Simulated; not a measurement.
# F6RuPb, a composed functional: a self-consistent calculation at fixed positions

Program: an electronic-structure code (development build), plane waves with its own PAW datasets. The cell is a known structure type with other elements put in, at an estimated volume. It was generated, and needn't be a real material.

## Input

Lengths are in Å, energies in eV and positions fractional. Keys for the starting density, mixing and convergence are left out.

```yaml
crystal:
  lattice:
    - [0.0, 4.108308, 4.108308]
    - [4.108308, 0.0, 4.108308]
    - [4.108308, 4.108308, 0.0]
  atoms:
    - { symbol: F, position: [0.75, 0.25, 0.25] }
    - { symbol: F, position: [0.25, 0.75, 0.25] }
    - { symbol: F, position: [0.25, 0.75, 0.75] }
    - { symbol: F, position: [0.75, 0.25, 0.75] }
    - { symbol: F, position: [0.25, 0.25, 0.75] }
    - { symbol: F, position: [0.75, 0.75, 0.25] }
    - { symbol: Ru, position: [0.5, 0.5, 0.5] }
    - { symbol: Pb, position: [0.0, 0.0, 0.0] }
kpoints:
  mp_grid: { grid: [2, 2, 2], shift: [0, 0, 0] }
magnetization:
  spin_polarized: false
scf:
  occupations: { method: fermi_dirac }
hamiltonian:
  pseudopotentials: { kind: paw }
  xc: { exchange: pbe, correlation: pbe, exx: { coeff: 0.183 } }
basis:
  ecutwfc: 420
```

## Result

The hybrid ran on the mesh above. Its free energy and density were then corrected to a 4×4×4 mesh, by adding the change that a PBE run showed between the two meshes.

- Free energy: -22631.5730 eV per cell, -2828.9466 eV per atom (its zero depends on the PAW datasets)
- Valence electrons: 72
- k-points at the start of the run: 3
- Spin: not polarised

Electrons near each atom are the smooth valence density's integral over a sphere (radii in Å: F 0.96, Ru 1.40, Pb 1.40). The spheres may overlap, only waves up to 11 Å⁻¹ are summed, and the values aren't ionic charges.

| Atom | Electrons |
|---|---|
| F 1 | 6.76 |
| F 2 | 6.76 |
| F 3 | 6.76 |
| F 4 | 6.76 |
| F 5 | 6.76 |
| F 6 | 6.76 |
| Ru 7 | 15.02 |
| Pb 8 | 12.33 |

Long-wave Fourier components of the smooth valence density, as its integral over the cell times exp(-iG·r), in electrons:

| h k l | d, Å | Re | Im |
|---|---|---|---|
| 0 0 1 | 4.744 | -2.33 | 0.00 |
| 0 1 0 | 4.744 | -2.33 | 0.00 |
| 1 0 0 | 4.744 | -2.33 | 0.00 |
| 1 1 1 | 4.744 | -2.33 | 0.00 |
| 0 1 1 | 4.108 | 33.5 | 0.00 |
| 1 0 1 | 4.108 | 33.5 | 0.00 |
| 1 1 0 | 4.108 | 33.5 | 0.00 |
| 0 1 -1 | 2.905 | 5.62 | 0.00 |
| 1 0 -1 | 2.905 | 5.62 | 0.00 |
| 1 1 2 | 2.905 | 5.62 | 0.00 |
| 1 2 1 | 2.905 | 5.62 | 0.00 |
| 1 -1 0 | 2.905 | 5.62 | 0.00 |
| 2 1 1 | 2.905 | 5.62 | 0.00 |
| 0 1 2 | 2.477 | -1.83 | 0.00 |

This state isn't known to be the ground state.
